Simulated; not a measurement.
# O8V4, RPBE: a self-consistent calculation at fixed positions

Program: an electronic-structure code (development build), plane waves with its own PAW datasets. The cell is strained, with displaced atoms. It was generated, and needn't be a real material.

## Input

Lengths are in Å, energies in eV and positions fractional. Keys for the starting density, mixing and convergence are left out.

```yaml
crystal:
  lattice:
    - [4.54568835, 2.85056587, -0.10728088]
    - [4.50101238, -2.78015258, -0.15325136]
    - [0.15362707, -0.03596656, -4.64704661]
  atoms:
    - { symbol: O, position: [0.13097981, 0.11729293, 0.22206344] }
    - { symbol: O, position: [0.88108952, 0.87536062, 0.77185581] }
    - { symbol: V, position: [0.25523048, 0.7337686, 0.00281271] }
    - { symbol: V, position: [0.72738773, 0.26098378, 0.99275246] }
    - { symbol: V, position: [0.24210733, 0.24314196, 0.48730156] }
    - { symbol: V, position: [0.7678278, 0.75471264, 0.50560502] }
    - { symbol: O, position: [0.37286004, 0.89747896, 0.69008993] }
    - { symbol: O, position: [0.09323063, 0.62802005, 0.31248488] }
    - { symbol: O, position: [0.63004816, 0.10697733, 0.3065724] }
    - { symbol: O, position: [0.90143792, 0.37162598, 0.69228318] }
    - { symbol: O, position: [0.60926998, 0.60695057, 0.19583964] }
    - { symbol: O, position: [0.38449791, 0.39631673, 0.79447664] }
kpoints:
  mp_grid: { grid: [4, 4, 4], shift: [0.5, 0.0, 0.0] }
magnetization:
  spin_polarized: false
scf:
  occupations: { method: gaussian, width: 0.0256 }
  lower_state_search: "off"
hamiltonian:
  pseudopotentials: { kind: paw }
  xc: rpbe
basis:
  ecutwfc: 420
```

## Result

- Free energy: -16227.2915 eV per cell, -1352.2743 eV per atom (its zero depends on the PAW datasets)
- Energy extrapolated to zero smearing: -16227.2900 eV per cell
- Valence electrons: 100
- k-points at the start of the run: 32
- Spin: not polarised

Electrons near each atom are the smooth valence density's integral over a sphere (radii in Å: O 0.95, V 1.40). The spheres may overlap, only waves up to 11 Å⁻¹ are summed, and the values aren't ionic charges.

| Atom | Electrons |
|---|---|
| O 1 | 5.74 |
| O 2 | 5.77 |
| V 3 | 13.25 |
| V 4 | 13.34 |
| V 5 | 13.92 |
| V 6 | 14.01 |
| O 7 | 5.76 |
| O 8 | 5.84 |
| O 9 | 5.80 |
| O 10 | 5.78 |
| O 11 | 5.69 |
| O 12 | 5.73 |

Long-wave Fourier components of the smooth valence density, as its integral over the cell times exp(-iG·r), in electrons:

| h k l | d, Å | Re | Im |
|---|---|---|---|
| 1 0 0 | 4.813 | 0.66 | -0.39 |
| 0 1 0 | 4.743 | -0.69 | 0.12 |
| 0 0 1 | 4.640 | -2.79 | -0.01 |
| 1 1 0 | 4.516 | -0.28 | 1.91 |
| 0 1 1 | 3.397 | -4.15 | -0.33 |
| 1 0 1 | 3.373 | -5.68 | 0.17 |
| 1 1 1 | 3.342 | 35.5 | 0.99 |
| 1 0 -1 | 3.310 | -3.86 | -0.22 |
| 0 1 -1 | 3.242 | -3.22 | 0.21 |
| 1 1 -1 | 3.140 | 35.7 | -0.29 |
| 1 -1 0 | 2.815 | 0.43 | -1.64 |
| 2 1 0 | 2.673 | -7.97 | 0.71 |
| 1 2 0 | 2.637 | -6.10 | -0.37 |
| 1 -1 -1 | 2.425 | -17.8 | 0.49 |

This state isn't known to be the ground state.
